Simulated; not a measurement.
# NiS, PBE: a self-consistent calculation at fixed positions

Program: an electronic-structure code (development build), plane waves with its own PAW datasets. The cell is a known structure type with other elements put in, then strained and with its atoms displaced. It was generated, and needn't be a real material.

## Input

Lengths are in Å, energies in eV and positions fractional. Keys for the starting density, mixing and convergence are left out.

```yaml
crystal:
  lattice:
    - [0.027092, 2.838772, 2.799047]
    - [2.836685, 0.012916, 2.813223]
    - [2.821992, 2.838255, 0.027609]
  atoms:
    - { symbol: Ni, position: [0.008588, 0.007245, 0.989141] }
    - { symbol: S, position: [0.251014, 0.245312, 0.248067] }
kpoints:
  mp_grid: { grid: [6, 6, 6], shift: [0.5, 0.5, 0.5] }
magnetization:
  spin_polarized: false
scf:
  occupations: { method: cold, width: 0.0428 }
  lower_state_search: "off"
hamiltonian:
  pseudopotentials: { kind: paw }
  xc: pbe
basis:
  ecutwfc: 420
```

## Result

- Free energy: -6741.6157 eV per cell, -3370.8079 eV per atom (its zero depends on the PAW datasets)
- Energy extrapolated to zero smearing: -6741.6156 eV per cell
- Valence electrons: 24
- k-points at the start of the run: 108
- Spin: not polarised

Electrons near each atom are the smooth valence density's integral over a sphere (radii in Å: Ni 1.38, S 1.32). The spheres may overlap, only waves up to 11 Å⁻¹ are summed, and the values aren't ionic charges.

| Atom | Electrons |
|---|---|
| Ni 1 | 17.18 |
| S 2 | 5.20 |

Long-wave Fourier components of the smooth valence density, as its integral over the cell times exp(-iG·r), in electrons:

| h k l | d, Å | Re | Im |
|---|---|---|---|
| 1 1 1 | 3.275 | 13.9 | 2.51 |
| 0 1 0 | 3.255 | 14.1 | -3.56 |
| 1 0 0 | 3.233 | 13.9 | -3.64 |
| 0 0 1 | 3.232 | 14.0 | -1.93 |
| 1 0 1 | 2.832 | 10.9 | 0.18 |
| 0 1 1 | 2.816 | 10.9 | 0.21 |
| 1 1 0 | 2.792 | 10.8 | -1.35 |
| 1 1 2 | 2.001 | 11.3 | 0.43 |
| 1 2 1 | 1.998 | 11.2 | -0.76 |
| 2 1 1 | 1.993 | 11.2 | -0.87 |
| 1 -1 0 | 1.992 | 11.2 | -0.11 |
| 0 1 -1 | 1.984 | 11.1 | -1.18 |
| 1 0 -1 | 1.968 | 11.0 | -1.28 |
| 2 1 2 | 1.711 | 9.11 | -0.39 |

This state isn't known to be the ground state.
